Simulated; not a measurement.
# O2GaLi, PBE: a self-consistent calculation at fixed positions

Program: an electronic-structure code (development build), plane waves with its own PAW datasets. The cell matches entry 1541860 of the Crystallography Open Database, at 1.048 times its volume per atom.

## Input

Lengths are in Å, energies in eV and positions fractional. Keys for the starting density, mixing and convergence are left out.

```yaml
crystal:
  lattice:
    - [2.957017, 0.0, 0.0]
    - [-1.478508, 2.560852, 0.0]
    - [-1.478508, 0.853617, 4.897721]
  atoms:
    - { symbol: O, position: [0.2417, 0.7583, 0.7251] }
    - { symbol: O, position: [0.7583, 0.2417, 0.2749] }
    - { symbol: Ga, position: [0.5, 0.5, 0.5] }
    - { symbol: Li, position: [0.0, 0.0, 0.0] }
kpoints:
  mp_grid: { grid: [7, 7, 4], shift: [0.5, 0.5, 0.5] }
magnetization:
  spin_polarized: false
scf:
  occupations: { method: fermi_dirac, width: 0.0338 }
  lower_state_search: "off"
hamiltonian:
  pseudopotentials: { kind: paw }
  xc: pbe
basis:
  ecutwfc: 420
```

## Result

- Free energy: -5125.4266 eV per cell, -1281.3567 eV per atom (its zero depends on the PAW datasets)
- Energy extrapolated to zero smearing: -5125.4266 eV per cell
- Valence electrons: 28
- k-points at the start of the run: 56
- Spin: not polarised

Electrons near each atom are the smooth valence density's integral over a sphere (radii in Å: O 0.95, Ga 1.40, Li 1.40). The spheres may overlap, only waves up to 11 Å⁻¹ are summed, and the values aren't ionic charges.

| Atom | Electrons |
|---|---|
| O 1 | 5.72 |
| O 2 | 5.72 |
| Ga 3 | 12.72 |
| Li 4 | 3.10 |

Long-wave Fourier components of the smooth valence density, as its integral over the cell times exp(-iG·r), in electrons:

| h k l | d, Å | Re | Im |
|---|---|---|---|
| 0 0 1 | 4.898 | -10.3 | 0.00 |
| 0 1 0 | 2.523 | -6.06 | 0.00 |
| 1 0 0 | 2.523 | -6.06 | 0.00 |
| 1 -1 -1 | 2.523 | -6.06 | 0.00 |
| 0 0 2 | 2.449 | 2.42 | 0.00 |
| 0 1 1 | 2.418 | 2.05 | 0.00 |
| 1 0 -1 | 2.418 | 2.05 | 0.00 |
| 1 -1 0 | 2.418 | 2.05 | 0.00 |
| 0 1 -1 | 2.101 | 15.1 | 0.00 |
| 1 -1 -2 | 2.101 | 15.1 | 0.00 |
| 1 0 1 | 2.101 | 15.1 | 0.00 |
| 0 1 2 | 1.931 | -3.86 | 0.00 |
| 1 0 -2 | 1.931 | -3.86 | 0.00 |
| 1 -1 1 | 1.931 | -3.86 | 0.00 |

This state isn't known to be the ground state.
